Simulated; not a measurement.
# Co5Gd, PBE: a self-consistent calculation at fixed positions

Program: an electronic-structure code (development build), plane waves with its own PAW datasets. The cell matches entry 1524812 of the Crystallography Open Database, at 1.024 times its volume per atom.

## Input

Lengths are in Å, energies in eV and positions fractional. Keys for the starting density, mixing and convergence are left out.

```yaml
crystal:
  lattice:
    - [4.99897963, 0.0, 0.0]
    - [-2.49948981, 4.32924738, 0.0]
    - [0.0, 0.0, 4.02034874]
  atoms:
    - { symbol: Co, position: [0.5, 0.0, 0.5], spin: 3.0 }
    - { symbol: Co, position: [0.5, 0.5, 0.5], spin: 3.0 }
    - { symbol: Co, position: [0.0, 0.5, 0.5], spin: 3.0 }
    - { symbol: Co, position: [0.3333, 0.6667, 0.0], spin: 3.0 }
    - { symbol: Co, position: [0.6666, 0.3333, 0.0], spin: 3.0 }
    - { symbol: Gd, position: [0.0, 0.0, 0.0], spin: 7.0 }
kpoints:
  mp_grid: { grid: [4, 4, 5], shift: [0.0, 0.0, 0.0] }
magnetization:
  spin_polarized: true
scf:
  occupations: { method: fermi_dirac, width: 0.0175 }
hamiltonian:
  pseudopotentials: { kind: paw }
  xc: pbe
basis:
  ecutwfc: 420
```

## Result

- Free energy: -34963.5594 eV per cell, -5827.2599 eV per atom (its zero depends on the PAW datasets)
- Energy extrapolated to zero smearing: -34963.5539 eV per cell
- Valence electrons: 103
- k-points at the start of the run: 21
- Spin: collinear
- Total spin moment of the cell: about -0.2 μB

Electrons near each atom are the smooth valence density's integral over a sphere (radii in Å: Co 1.39, Gd 1.40). The spheres may overlap, only waves up to 11 Å⁻¹ are summed, and the values aren't ionic charges. The spin moments are the program's own, from other spheres that don't overlap.

| Atom | Electrons | Spin moment, μB |
|---|---|---|
| Co 1 | 16.85 | -1.65 |
| Co 2 | 16.85 | -1.65 |
| Co 3 | 16.85 | -1.65 |
| Co 4 | 16.80 | -1.59 |
| Co 5 | 16.80 | -1.59 |
| Gd 6 | 15.76 | 7.16 |

Long-wave Fourier components of the smooth valence density, as its integral over the cell times exp(-iG·r), in electrons:

| h k l | d, Å | Re | Im |
|---|---|---|---|
| 0 1 0 | 4.329 | -15.7 | 0.00 |
| 1 -1 0 | 4.329 | -15.7 | 0.00 |
| 1 0 0 | 4.329 | -15.7 | 0.00 |
| 0 0 1 | 4.020 | -1.32 | 0.00 |
| 0 1 1 | 2.946 | 10.3 | 0.00 |
| 0 1 -1 | 2.946 | 10.3 | 0.00 |
| 1 0 1 | 2.946 | 10.2 | 0.00 |
| 1 0 -1 | 2.946 | 10.2 | 0.00 |
| 1 -1 1 | 2.946 | 10.2 | 0.00 |
| 1 -1 -1 | 2.946 | 10.2 | 0.00 |
| 1 1 0 | 2.499 | 19.9 | 0.01 |
| 1 -2 0 | 2.499 | 19.9 | 0.01 |
| 2 -1 0 | 2.499 | 19.9 | 0.01 |
| 0 2 0 | 2.165 | 27.6 | 0.00 |

This state isn't known to be the ground state.
